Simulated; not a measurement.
# Sc5In5Ag10, PBE: a self-consistent calculation at fixed positions

Program: an electronic-structure code (development build), plane waves with its own PAW datasets. The cell is a slab in vacuum. It was generated, and needn't be a real material.

## Input

Lengths are in Å, energies in eV and positions fractional. Keys for the starting density, mixing and convergence are left out.

```yaml
crystal:
  lattice:
    - [4.693267, 0.0, 0.0]
    - [2.346577, 4.254465, 0.0]
    - [0.0, 0.0, 35.54691613]
  atoms:
    - { symbol: Sc, position: [0.698999, 0.703357, 0.28955083] }
    - { symbol: Sc, position: [0.99206, 0.03827, 0.40600325] }
    - { symbol: Sc, position: [0.406095, 0.352415, 0.52256948] }
    - { symbol: Sc, position: [0.710233, 0.766948, 0.63555248] }
    - { symbol: Sc, position: [0.047442, 0.082847, 0.74652424] }
    - { symbol: In, position: [0.013389, 0.013169, 0.2391206] }
    - { symbol: In, position: [0.274324, 0.475318, 0.35634213] }
    - { symbol: In, position: [0.721737, 0.69087, 0.4642099] }
    - { symbol: In, position: [0.080349, 0.067632, 0.56900125] }
    - { symbol: In, position: [0.425035, 0.414277, 0.67938351] }
    - { symbol: Ag, position: [0.371879, 0.405721, 0.27800447] }
    - { symbol: Ag, position: [0.698931, 0.704295, 0.37851372] }
    - { symbol: Ag, position: [0.080479, 0.101076, 0.48981713] }
    - { symbol: Ag, position: [0.405088, 0.4152, 0.60266142] }
    - { symbol: Ag, position: [0.720293, 0.774079, 0.70312177] }
    - { symbol: Ag, position: [0.08883, 0.025154, 0.31579824] }
    - { symbol: Ag, position: [0.37158, 0.420951, 0.4412692] }
    - { symbol: Ag, position: [0.71734, 0.776456, 0.54386171] }
    - { symbol: Ag, position: [0.026534, 0.039318, 0.6480031] }
    - { symbol: Ag, position: [0.463003, 0.401741, 0.7608794] }
kpoints:
  mp_grid: { grid: [5, 4, 1], shift: [0.0, 0.0, 0.0] }
magnetization:
  spin_polarized: false
scf:
  occupations: { method: cold, width: 0.0671 }
  lower_state_search: "off"
hamiltonian:
  pseudopotentials: { kind: paw }
  xc: pbe
efield:
  axis: 3
  dipole_correction: true
basis:
  ecutwfc: 420
```

## Result

- Free energy: -114573.0360 eV per cell, -5728.6518 eV per atom (its zero depends on the PAW datasets)
- Energy extrapolated to zero smearing: -114573.0371 eV per cell
- Valence electrons: 310
- k-points at the start of the run: 11
- Spin: not polarised

Electrons near each atom are the smooth valence density's integral over a sphere (radii in Å: Sc 1.40, In 1.40, Ag 1.40). The spheres may overlap, only waves up to 11 Å⁻¹ are summed, and the values aren't ionic charges.

| Atom | Electrons |
|---|---|
| Sc 1 | 9.53 |
| Sc 2 | 9.45 |
| Sc 3 | 9.60 |
| Sc 4 | 9.75 |
| Sc 5 | 9.39 |
| In 6 | 11.38 |
| In 7 | 11.61 |
| In 8 | 11.57 |
| In 9 | 11.56 |
| In 10 | 11.58 |
| Ag 11 | 18.18 |
| Ag 12 | 18.21 |
| Ag 13 | 18.19 |
| Ag 14 | 18.15 |
| Ag 15 | 18.19 |
| Ag 16 | 18.16 |
| Ag 17 | 18.16 |
| Ag 18 | 18.19 |
| Ag 19 | 18.24 |
| Ag 20 | 18.09 |

Long-wave Fourier components of the smooth valence density, as its integral over the cell times exp(-iG·r), in electrons:

| h k l | d, Å | Re | Im |
|---|---|---|---|
| 0 0 1 | 35.547 | -177 | 6.80 |
| 0 0 2 | 17.773 | -26.5 | -2.14 |
| 0 0 3 | 11.849 | 51.3 | 0.78 |
| 0 0 4 | 8.887 | 26.5 | -5.68 |
| 0 0 5 | 7.109 | -28.9 | -2.93 |
| 0 0 6 | 5.925 | -13.8 | 16.8 |
| 0 0 7 | 5.078 | 6.02 | -4.93 |
| 0 0 8 | 4.443 | 15.8 | -18.6 |
| 0 1 0 | 4.255 | -3.71 | -1.62 |
| 0 1 1 | 4.224 | 6.45 | -4.81 |
| 0 1 -1 | 4.224 | -4.65 | -4.39 |
| 0 1 2 | 4.138 | -0.38 | -14.0 |
| 0 1 -2 | 4.138 | 5.30 | 19.7 |
| 1 0 0 | 4.110 | -7.58 | -8.40 |

This state isn't known to be the ground state.
